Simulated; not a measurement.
# K2S2Rb2, HSE06: a self-consistent calculation at fixed positions

Program: an electronic-structure code (development build), plane waves with its own PAW datasets. The cell is a known structure type with other elements put in, at an estimated volume, with no exact symmetry. It was generated, and needn't be a real material.

## Input

Lengths are in Å, energies in eV and positions fractional. Keys for the starting density, mixing and convergence are left out.

```yaml
crystal:
  lattice:
    - [4.70906505, 0.01120994, -0.0018461]
    - [0.01120994, 4.79216914, -0.0015962]
    - [-0.00302744, -0.00261852, 8.00771924]
  atoms:
    - { symbol: K, position: [0.958615, 0.024516, 0.001122] }
    - { symbol: K, position: [0.52268, 0.538789, 0.038799] }
    - { symbol: S, position: [0.00088, 0.443726, 0.195313] }
    - { symbol: S, position: [0.556878, 0.949931, 0.826718] }
    - { symbol: Rb, position: [0.987201, 0.588339, 0.663931] }
    - { symbol: Rb, position: [0.542835, 0.044632, 0.352007] }
kpoints:
  mp_grid: { grid: [2, 2, 1], shift: [0, 0, 0] }
magnetization:
  spin_polarized: false
scf:
  occupations: { method: fermi_dirac }
hamiltonian:
  pseudopotentials: { kind: paw }
  xc: hse06
basis:
  ecutwfc: 420
```

## Result

The hybrid ran on the mesh above. Its free energy and density were then corrected to a 4×4×3 mesh, by adding the change that a PBE run showed between the two meshes.

- Free energy: -11425.4888 eV per cell, -1904.2481 eV per atom (its zero depends on the PAW datasets)
- Valence electrons: 48
- k-points at the start of the run: 4
- Spin: not polarised

Electrons near each atom are the smooth valence density's integral over a sphere (radii in Å: K 1.40, S 1.32, Rb 1.40). The spheres may overlap, only waves up to 11 Å⁻¹ are summed, and the values aren't ionic charges.

| Atom | Electrons |
|---|---|
| K 1 | 8.18 |
| K 2 | 8.08 |
| S 3 | 5.43 |
| S 4 | 5.46 |
| Rb 5 | 7.48 |
| Rb 6 | 7.47 |

Long-wave Fourier components of the smooth valence density, as the integral over the cell of the density times exp(-iG·r), in electrons:

| h k l | d, Å | Re | Im |
|---|---|---|---|
| 0 0 1 | 8.008 | 11.8 | -1.87 |
| 0 1 0 | 4.792 | 0.88 | 2.02 |
| 1 0 0 | 4.709 | 0.35 | 6.45 |
| 0 1 -1 | 4.113 | 6.09 | -0.20 |
| 0 1 1 | 4.111 | -5.96 | 0.25 |
| 1 0 -1 | 4.061 | 0.25 | -1.18 |
| 1 0 1 | 4.058 | -0.29 | 5.22 |
| 0 0 2 | 4.004 | 1.94 | -1.84 |
| 1 1 0 | 3.367 | -4.00 | 2.18 |
| 1 -1 0 | 3.351 | -3.58 | 3.09 |
| 1 1 -1 | 3.105 | 13.3 | -2.47 |
| 1 1 1 | 3.103 | 10.5 | -5.58 |
| 1 -1 -1 | 3.091 | 10.7 | 5.38 |
| 1 -1 1 | 3.091 | 14.0 | 4.80 |

This state isn't known to be the ground state.
